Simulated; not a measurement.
# BaF8B2HSnGaCa, PBE: a self-consistent calculation at fixed positions

Program: an electronic-structure code (development build), plane waves with its own PAW datasets. The cell is a stack of two films. It was generated, and needn't be a real material.

## Input

Lengths are in Å, energies in eV and positions fractional. Keys for the starting density, mixing and convergence are left out.

```yaml
crystal:
  lattice:
    - [4.845138, 0.070595, -0.234729]
    - [0.068186, 4.520792, 0.070448]
    - [-0.491558, 0.15274, 10.044712]
  atoms:
    - { symbol: Ba, position: [0.019347, 0.795456, 0.455153] }
    - { symbol: F, position: [0.167358, 0.279169, 0.567536] }
    - { symbol: F, position: [0.895807, 0.271395, 0.316044] }
    - { symbol: F, position: [0.925805, 0.772149, 0.173989] }
    - { symbol: F, position: [0.641431, 0.286212, 0.11498] }
    - { symbol: F, position: [0.59105, 0.017088, 0.555421] }
    - { symbol: F, position: [0.486771, 0.06978, 0.304985] }
    - { symbol: F, position: [0.482179, 0.540554, 0.294189] }
    - { symbol: F, position: [0.577683, 0.493433, 0.566512] }
    - { symbol: B, position: [0.940271, 0.805005, 0.021655] }
    - { symbol: B, position: [0.608569, 0.274967, 0.245458] }
    - { symbol: H, position: [0.190664, 0.543919, 0.915366] }
    - { symbol: Sn, position: [0.689259, 0.042644, 0.803872] }
    - { symbol: Ga, position: [0.827521, 0.534738, 0.930665] }
    - { symbol: Ca, position: [0.201471, 0.558503, 0.687905] }
kpoints:
  mp_grid: { grid: [4, 4, 2], shift: [0.5, 0.5, 0.5] }
magnetization:
  spin_polarized: false
scf:
  occupations: { method: fermi_dirac }
  lower_state_search: "off"
hamiltonian:
  pseudopotentials: { kind: paw }
  xc: pbe
basis:
  ecutwfc: 420
```

## Result

- Free energy: -24369.2289 eV per cell, -1624.6153 eV per atom (its zero depends on the PAW datasets)
- Energy extrapolated to zero smearing: -24369.1816 eV per cell
- Valence electrons: 110
- k-points at the start of the run: 16
- Spin: not polarised

Electrons near each atom are the smooth valence density's integral over a sphere (radii in Å: Ba 1.40, F 0.96, B 1.15, H 0.66, Sn 1.40, Ga 1.40, Ca 1.40). The spheres may overlap, only waves up to 11 Å⁻¹ are summed, and the values aren't ionic charges.

| Atom | Electrons |
|---|---|
| Ba 1 | 7.39 |
| F 2 | 6.82 |
| F 3 | 6.82 |
| F 4 | 6.69 |
| F 5 | 6.87 |
| F 6 | 6.64 |
| F 7 | 6.94 |
| F 8 | 6.82 |
| F 9 | 6.66 |
| B 10 | 3.28 |
| B 11 | 6.50 |
| H 12 | 0.60 |
| Sn 13 | 12.20 |
| Ga 14 | 12.71 |
| Ca 15 | 9.25 |

Long-wave Fourier components of the smooth valence density, as its integral over the cell times exp(-iG·r), in electrons:

| h k l | d, Å | Re | Im |
|---|---|---|---|
| 0 0 1 | 10.005 | -10.5 | -0.88 |
| 0 0 2 | 5.003 | -5.05 | 0.47 |
| 1 0 0 | 4.826 | -3.82 | 24.5 |
| 1 0 -1 | 4.524 | 5.26 | 15.7 |
| 0 1 0 | 4.518 | -9.04 | -6.34 |
| 1 0 1 | 4.189 | 10.3 | 20.0 |
| 0 1 1 | 4.169 | -7.88 | 3.61 |
| 0 1 -1 | 4.067 | -1.35 | 6.11 |
| 1 0 -2 | 3.657 | 19.0 | -2.76 |
| 0 1 2 | 3.409 | -8.23 | 8.11 |
| 1 1 0 | 3.352 | -2.73 | 17.8 |
| 0 0 3 | 3.335 | -1.75 | 21.7 |
| 1 0 2 | 3.315 | -2.22 | 4.02 |
| 0 1 -2 | 3.299 | -5.44 | -0.33 |

This state isn't known to be the ground state.
